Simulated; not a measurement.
# W2C2, PBE: a self-consistent calculation at fixed positions

Program: an electronic-structure code (development build), plane waves with its own PAW datasets. The cell is strained, with displaced atoms. It was generated, and needn't be a real material.

## Input

Lengths are in Å, energies in eV and positions fractional. Keys for the starting density, mixing and convergence are left out.

```yaml
crystal:
  lattice:
    - [1.378226, 2.419219, -0.003711]
    - [-1.440587, 2.451039, 2.771803]
    - [1.483736, -2.48432, 2.823406]
  atoms:
    - { symbol: W, position: [0.999297, 0.000622, 0.991178], spin: 1, spin_axis: [0.95873, 0.2086, -0.19319] }
    - { symbol: W, position: [0.995875, 0.490927, 0.498982], spin: 1, spin_axis: [-0.07431, -0.06834, 0.99489] }
    - { symbol: C, position: [0.665552, 0.091071, 0.410201] }
    - { symbol: C, position: [0.663803, 0.593447, 0.940219] }
kpoints:
  mp_grid: { grid: [7, 5, 5], shift: [0.0, 0.0, 0.5] }
magnetization:
  noncollinear: true
  spin_orbit: false
scf:
  occupations: { method: fermi_dirac }
hamiltonian:
  pseudopotentials: { kind: paw }
  xc: pbe
basis:
  ecutwfc: 420
```

## Result

- Free energy: -21271.4943 eV per cell, -5317.8736 eV per atom (its zero depends on the PAW datasets)
- Energy extrapolated to zero smearing: -21271.4829 eV per cell
- Valence electrons: 36
- k-points at the start of the run: 88
- Spin: spinor wavefunctions, with every site's spin moment under 0.01 μB

Electrons near each atom are the smooth valence density's integral over a sphere (radii in Å: W 1.40, C 1.06). The spheres may overlap, only waves up to 11 Å⁻¹ are summed, and the values aren't ionic charges.

| Atom | Electrons |
|---|---|
| W 1 | 13.33 |
| W 2 | 13.27 |
| C 3 | 4.26 |
| C 4 | 4.26 |

Long-wave Fourier components of the smooth valence density, as its integral over the cell times exp(-iG·r), in electrons:

| h k l | d, Å | Re | Im |
|---|---|---|---|
| 0 0 1 | 3.757 | 0.24 | -0.04 |
| 0 1 0 | 3.686 | 0.04 | -0.51 |
| 0 1 1 | 2.797 | 9.11 | 1.31 |
| 1 0 -1 | 2.495 | -0.40 | -0.43 |
| 0 1 -1 | 2.492 | 9.60 | 3.19 |
| 1 1 0 | 2.490 | 0.01 | -0.48 |
| 1 1 -1 | 2.442 | 9.31 | -3.02 |
| 1 0 0 | 2.419 | 9.11 | 3.22 |
| 0 0 2 | 1.879 | 8.04 | 2.14 |
| 1 0 -2 | 1.850 | 7.28 | 1.58 |
| 0 2 0 | 1.843 | 7.22 | -1.55 |
| 1 1 1 | 1.836 | 7.19 | -1.39 |
| 1 2 0 | 1.829 | 7.48 | 2.04 |
| 1 -1 -1 | 1.823 | 7.47 | -1.82 |

This state isn't known to be the ground state.
